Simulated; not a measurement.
# Fe4Cr4P4, PBE: a self-consistent calculation at fixed positions

Program: an electronic-structure code (development build), plane waves with its own PAW datasets. The cell matches entry 9013159 of the Crystallography Open Database, at 0.995 times its volume per atom.

## Input

Lengths are in Å, energies in eV and positions fractional. Keys for the starting density, mixing and convergence are left out.

```yaml
crystal:
  lattice:
    - [5.822609, 0.0, 0.0]
    - [0.0, 3.562642, 0.0]
    - [0.0, 0.0, 6.646139]
  atoms:
    - { symbol: Fe, position: [0.1448, 0.25, 0.5613] }
    - { symbol: Fe, position: [0.3552, 0.75, 0.0613] }
    - { symbol: Fe, position: [0.6448, 0.25, 0.9387] }
    - { symbol: Fe, position: [0.8552, 0.75, 0.4387] }
    - { symbol: Cr, position: [0.0272, 0.25, 0.1715] }
    - { symbol: Cr, position: [0.4728, 0.75, 0.6715] }
    - { symbol: Cr, position: [0.5272, 0.25, 0.3285] }
    - { symbol: Cr, position: [0.9728, 0.75, 0.8285] }
    - { symbol: P, position: [0.7667, 0.25, 0.6237] }
    - { symbol: P, position: [0.7333, 0.75, 0.1237] }
    - { symbol: P, position: [0.2667, 0.25, 0.8763] }
    - { symbol: P, position: [0.2333, 0.75, 0.3763] }
kpoints:
  mp_grid: { grid: [3, 5, 3], shift: [0.0, 0.0, 0.0] }
magnetization:
  spin_polarized: false
scf:
  occupations: { method: fermi_dirac }
  lower_state_search: "off"
hamiltonian:
  pseudopotentials: { kind: paw }
  xc: pbe
basis:
  ecutwfc: 420
```

## Result

- Free energy: -34462.1016 eV per cell, -2871.8418 eV per atom (its zero depends on the PAW datasets)
- Energy extrapolated to zero smearing: -34461.8689 eV per cell
- Valence electrons: 140
- k-points at the start of the run: 12
- Spin: not polarised

Electrons near each atom are the smooth valence density's integral over a sphere (radii in Å: Fe 1.40, Cr 1.40, P 1.39). The spheres may overlap, only waves up to 11 Å⁻¹ are summed, and the values aren't ionic charges.

| Atom | Electrons |
|---|---|
| Fe 1 | 16.63 |
| Fe 2 | 16.63 |
| Fe 3 | 16.63 |
| Fe 4 | 16.63 |
| Cr 5 | 13.62 |
| Cr 6 | 13.62 |
| Cr 7 | 13.62 |
| Cr 8 | 13.62 |
| P 9 | 5.48 |
| P 10 | 5.48 |
| P 11 | 5.48 |
| P 12 | 5.48 |

Long-wave Fourier components of the smooth valence density, as its integral over the cell times exp(-iG·r), in electrons:

| h k l | d, Å | Re | Im |
|---|---|---|---|
| 1 0 1 | 4.380 | -10.4 | 0.00 |
| 1 0 -1 | 4.380 | -10.4 | 0.00 |
| 0 0 2 | 3.323 | 13.0 | 0.00 |
| 0 1 1 | 3.140 | -10.8 | 0.00 |
| 0 1 -1 | 3.140 | 10.8 | 0.00 |
| 2 0 0 | 2.911 | 17.1 | 0.00 |
| 1 0 2 | 2.886 | -23.5 | 0.00 |
| 1 0 -2 | 2.886 | 23.5 | 0.00 |
| 1 1 1 | 2.764 | 24.9 | 0.00 |
| 1 1 -1 | 2.764 | 24.9 | 0.00 |
| 1 -1 1 | 2.764 | -24.9 | 0.00 |
| 1 -1 -1 | 2.764 | -24.9 | 0.00 |
| 2 0 1 | 2.667 | 4.61 | 0.00 |
| 2 0 -1 | 2.667 | -4.61 | 0.00 |

This state isn't known to be the ground state.
